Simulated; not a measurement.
# ZnAgF3, a composed functional: a self-consistent calculation at fixed positions

Program: an electronic-structure code (development build), plane waves with its own PAW datasets. The cell matches entry 4119063 of the Crystallography Open Database, at 0.986 times its volume per atom.

## Input

Lengths are in Å, energies in eV and positions fractional. Keys for the starting density, mixing and convergence are left out.

```yaml
crystal:
  lattice:
    - [3.871674, 0.0, 0.0]
    - [0.0, 3.871674, 0.0]
    - [0.0, 0.0, 3.871674]
  atoms:
    - { symbol: Zn, position: [0.5, 0.5, 0.5] }
    - { symbol: Ag, position: [0.0, 0.0, 0.0] }
    - { symbol: F, position: [0.5, 0.5, 0.0] }
    - { symbol: F, position: [0.0, 0.5, 0.5] }
    - { symbol: F, position: [0.5, 0.0, 0.5] }
kpoints:
  mp_grid: { grid: [3, 3, 3], shift: [0, 0, 0] }
magnetization:
  spin_polarized: false
scf:
  occupations: { method: fermi_dirac }
hamiltonian:
  pseudopotentials: { kind: paw }
  xc:
    exchange: pbe
    correlation: pbe
    exx: { coeff: 0.238, omega: 0.199 }
basis:
  ecutwfc: 420
```

## Result

The hybrid ran on the mesh above. Its free energy and density were then corrected to a 5×5×5 mesh, by adding the change that a PBE run showed between the two meshes.

- Free energy: -13337.6356 eV per cell, -2667.5271 eV per atom (its zero depends on the PAW datasets)
- Valence electrons: 52
- k-points at the start of the run: 4
- Spin: not polarised

Electrons near each atom are the smooth valence density's integral over a sphere (radii in Å: Zn 1.40, Ag 1.40, F 0.96). The spheres may overlap, only waves up to 11 Å⁻¹ are summed, and the values aren't ionic charges.

| Atom | Electrons |
|---|---|
| Zn 1 | 12.30 |
| Ag 2 | 17.67 |
| F 3 | 6.79 |
| F 4 | 6.79 |
| F 5 | 6.79 |

Long-wave Fourier components of the smooth valence density, as its integral over the cell times exp(-iG·r), in electrons:

| h k l | d, Å | Re | Im |
|---|---|---|---|
| 0 0 1 | 3.872 | -0.84 | 0.00 |
| 0 1 0 | 3.872 | -0.84 | 0.00 |
| 1 0 0 | 3.872 | -0.84 | 0.00 |
| 0 1 1 | 2.738 | 14.7 | 0.00 |
| 0 1 -1 | 2.738 | 14.7 | 0.00 |
| 1 0 1 | 2.738 | 14.7 | 0.00 |
| 1 0 -1 | 2.738 | 14.7 | 0.00 |
| 1 1 0 | 2.738 | 14.7 | 0.00 |
| 1 -1 0 | 2.738 | 14.7 | 0.00 |
| 1 1 1 | 2.235 | 16.2 | 0.00 |
| 1 1 -1 | 2.235 | 16.2 | 0.00 |
| 1 -1 1 | 2.235 | 16.2 | 0.00 |
| 1 -1 -1 | 2.235 | 16.2 | 0.00 |
| 0 0 2 | 1.936 | 26.2 | 0.00 |

This state isn't known to be the ground state.
